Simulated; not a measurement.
# B2Lu, r2SCAN: a self-consistent calculation at fixed positions

Program: an electronic-structure code (development build), plane waves with its own PAW datasets. The cell is strained, with displaced atoms. It was generated, and needn't be a real material.

## Input

Lengths are in Å, energies in eV and positions fractional. Keys for the starting density, mixing and convergence are left out.

```yaml
crystal:
  lattice:
    - [3.341731, -0.028219, -0.053176]
    - [-1.695304, 2.793722, 0.050013]
    - [-0.060747, 0.0309, 3.829824]
  atoms:
    - { symbol: B, position: [0.332204, 0.657093, 0.496908] }
    - { symbol: B, position: [0.710148, 0.310963, 0.463515] }
    - { symbol: Lu, position: [0.973451, 0.9276, 0.981153] }
kpoints:
  mp_grid: { grid: [6, 6, 5], shift: [0.5, 0.5, 0.0] }
magnetization:
  spin_polarized: false
scf:
  occupations: { method: fermi_dirac }
  lower_state_search: "off"
hamiltonian:
  pseudopotentials: { kind: paw }
  xc: r2scan
basis:
  ecutwfc: 500
```

## Result

- Free energy: -15058.7775 eV per cell, -5019.5925 eV per atom (its zero depends on the PAW datasets)
- Energy extrapolated to zero smearing: -15058.7613 eV per cell
- Valence electrons: 31
- k-points at the start of the run: 90
- Spin: not polarised

Electrons near each atom are the smooth valence density's integral over a sphere (radii in Å: B 1.15, Lu 1.40). The spheres may overlap, only waves up to 11 Å⁻¹ are summed, and the values aren't ionic charges.

| Atom | Electrons |
|---|---|
| B 1 | 3.00 |
| B 2 | 3.02 |
| Lu 3 | 23.11 |

Long-wave Fourier components of the smooth valence density, as the integral over the cell of the density times exp(-iG·r), in electrons:

| h k l | d, Å | Re | Im |
|---|---|---|---|
| 0 0 1 | 3.828 | 15.6 | 1.83 |
| 1 -1 0 | 2.885 | 14.4 | -4.37 |
| 1 0 0 | 2.842 | 15.4 | 2.91 |
| 0 1 0 | 2.779 | 13.6 | 7.11 |
| 1 -1 -1 | 2.344 | 14.5 | -6.19 |
| 1 0 -1 | 2.302 | 14.7 | 0.57 |
| 0 1 1 | 2.266 | 12.4 | 7.77 |
| 1 -1 1 | 2.265 | 14.7 | -2.47 |
| 1 0 1 | 2.262 | 14.2 | 3.94 |
| 0 1 -1 | 2.232 | 14.0 | 4.56 |
| 0 0 2 | 1.914 | 12.3 | 2.97 |
| 2 -1 0 | 1.670 | 10.2 | -1.32 |
| 1 -2 0 | 1.632 | 7.40 | -6.66 |
| 1 -1 -2 | 1.622 | 8.19 | -4.76 |

This state isn't known to be the ground state.
